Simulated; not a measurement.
# BGeIn4Li, a composed functional: a self-consistent calculation at fixed positions

Program: an electronic-structure code (development build), plane waves with its own PAW datasets. The cell is a known structure type with other elements put in, at an estimated volume. It was generated, and needn't be a real material.

## Input

Lengths are in Å, energies in eV and positions fractional. Keys for the starting density, mixing and convergence are left out.

```yaml
crystal:
  lattice:
    - [-4.117309, 4.113432, 0.0]
    - [0.0, 4.113432, 4.449486]
    - [4.117309, 4.113432, 0.0]
  atoms:
    - { symbol: B, position: [0.254, 0.492, 0.254] }
    - { symbol: Ge, position: [0.75, 0.5, 0.75] }
    - { symbol: In, position: [0.615, 0.284, 0.101] }
    - { symbol: In, position: [0.101, 0.284, 0.615] }
    - { symbol: In, position: [0.857, 0.78, 0.857] }
    - { symbol: In, position: [0.363, 0.78, 0.363] }
    - { symbol: Li, position: [0.008, 0.984, 0.008] }
kpoints:
  mp_grid: { grid: [2, 3, 2], shift: [0, 0, 0] }
magnetization:
  spin_polarized: false
scf:
  occupations: { method: fermi_dirac }
hamiltonian:
  pseudopotentials: { kind: paw }
  xc:
    exchange: pbe
    correlation: pbe
    exx: { coeff: 0.458, omega: 0.192 }
basis:
  ecutwfc: 420
```

## Result

The hybrid ran on the mesh above. Its free energy and density were then corrected to a 4×4×4 mesh, by adding the change that a PBE run showed between the two meshes.

- Free energy: -27071.0021 eV per cell, -3867.2860 eV per atom (its zero depends on the PAW datasets)
- Valence electrons: 72
- k-points at the start of the run: 6
- Spin: not polarised

Electrons near each atom are the smooth valence density's integral over a sphere (radii in Å: B 1.15, Ge 1.40, In 1.40, Li 1.40). The spheres may overlap, only waves up to 11 Å⁻¹ are summed, and the values aren't ionic charges.

| Atom | Electrons |
|---|---|
| B 1 | 2.56 |
| Ge 2 | 13.88 |
| In 3 | 11.66 |
| In 4 | 11.66 |
| In 5 | 11.54 |
| In 6 | 11.55 |
| Li 7 | 3.87 |

Long-wave Fourier components of the smooth valence density, as its integral over the cell times exp(-iG·r), in electrons:

| h k l | d, Å | Re | Im |
|---|---|---|---|
| 0 0 1 | 4.871 | 2.62 | 10.5 |
| 0 1 1 | 4.871 | 2.63 | -10.5 |
| 1 0 0 | 4.871 | 2.62 | 10.5 |
| 1 1 0 | 4.871 | 2.63 | -10.5 |
| 0 1 0 | 4.449 | -11.9 | 0.21 |
| 1 0 -1 | 4.117 | 15.9 | 0.00 |
| 1 1 1 | 4.113 | 15.7 | 0.00 |
| 1 1 -1 | 3.022 | -3.27 | 29.8 |
| 1 -1 -1 | 3.022 | -3.27 | -29.8 |
| 1 0 1 | 3.021 | -15.4 | 29.6 |
| 1 2 1 | 3.021 | -15.4 | -29.5 |
| 0 1 2 | 2.910 | -16.5 | -0.01 |
| 2 1 0 | 2.910 | -16.5 | -0.01 |
| 0 1 -1 | 2.643 | 1.39 | 7.77 |

This state isn't known to be the ground state.
